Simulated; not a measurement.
# As2Mn2Yb, a composed functional: a self-consistent calculation at fixed positions

Program: an electronic-structure code (development build), plane waves with its own PAW datasets. The cell is strained, with displaced atoms. It was generated, and needn't be a real material.

## Input

Lengths are in Å, energies in eV and positions fractional. Keys for the starting density, mixing and convergence are left out.

```yaml
crystal:
  lattice:
    - [2.146409, 3.690333, -0.107079]
    - [-2.287529, 3.771808, -0.007115]
    - [-0.164729, -0.108645, 6.854269]
  atoms:
    - { symbol: As, position: [0.388002, 0.345261, 0.324479] }
    - { symbol: As, position: [0.714754, 0.593009, 0.730627] }
    - { symbol: Mn, position: [0.296979, 0.318931, 0.610811] }
    - { symbol: Mn, position: [0.626342, 0.671338, 0.377337] }
    - { symbol: Yb, position: [0.967719, 0.036661, 0.02961] }
kpoints:
  mp_grid: { grid: [5, 5, 3], shift: [0.5, 0.5, 0.0] }
magnetization:
  spin_polarized: false
scf:
  occupations: { method: fermi_dirac }
  lower_state_search: "off"
hamiltonian:
  pseudopotentials: { kind: paw }
  xc: { exchange: slater, correlation: lyp }
basis:
  ecutwfc: 420
```

## Result

- Free energy: -30570.3626 eV per cell, -6114.0725 eV per atom (its zero depends on the PAW datasets)
- Energy extrapolated to zero smearing: -30570.1744 eV per cell
- Valence electrons: 84
- k-points at the start of the run: 38
- Spin: not polarised

Electrons near each atom are the smooth valence density's integral over a sphere (radii in Å: As 1.40, Mn 1.40, Yb 1.40). The spheres may overlap, only waves up to 11 Å⁻¹ are summed, and the values aren't ionic charges.

| Atom | Electrons |
|---|---|
| As 1 | 14.68 |
| As 2 | 14.11 |
| Mn 3 | 14.73 |
| Mn 4 | 14.58 |
| Yb 5 | 21.91 |

Long-wave Fourier components of the smooth valence density, as its integral over the cell times exp(-iG·r), in electrons:

| h k l | d, Å | Re | Im |
|---|---|---|---|
| 0 0 1 | 6.846 | -6.97 | -3.44 |
| 0 1 0 | 3.873 | -8.73 | -7.77 |
| 1 0 0 | 3.744 | -4.82 | 4.61 |
| 1 1 0 | 3.728 | 0.97 | -3.24 |
| 0 0 2 | 3.423 | 1.75 | -0.09 |
| 0 1 1 | 3.407 | 26.7 | -5.88 |
| 1 0 -1 | 3.366 | 32.5 | 2.64 |
| 0 1 -1 | 3.336 | 29.1 | 6.03 |
| 1 1 -1 | 3.319 | 19.3 | 6.84 |
| 1 1 1 | 3.230 | 33.4 | -11.0 |
| 1 0 1 | 3.210 | 24.5 | 12.8 |
| 1 0 -2 | 2.601 | 26.6 | 10.6 |
| 0 1 2 | 2.597 | 12.5 | -13.1 |
| 1 1 -2 | 2.563 | 10.4 | 4.59 |

This state isn't known to be the ground state.
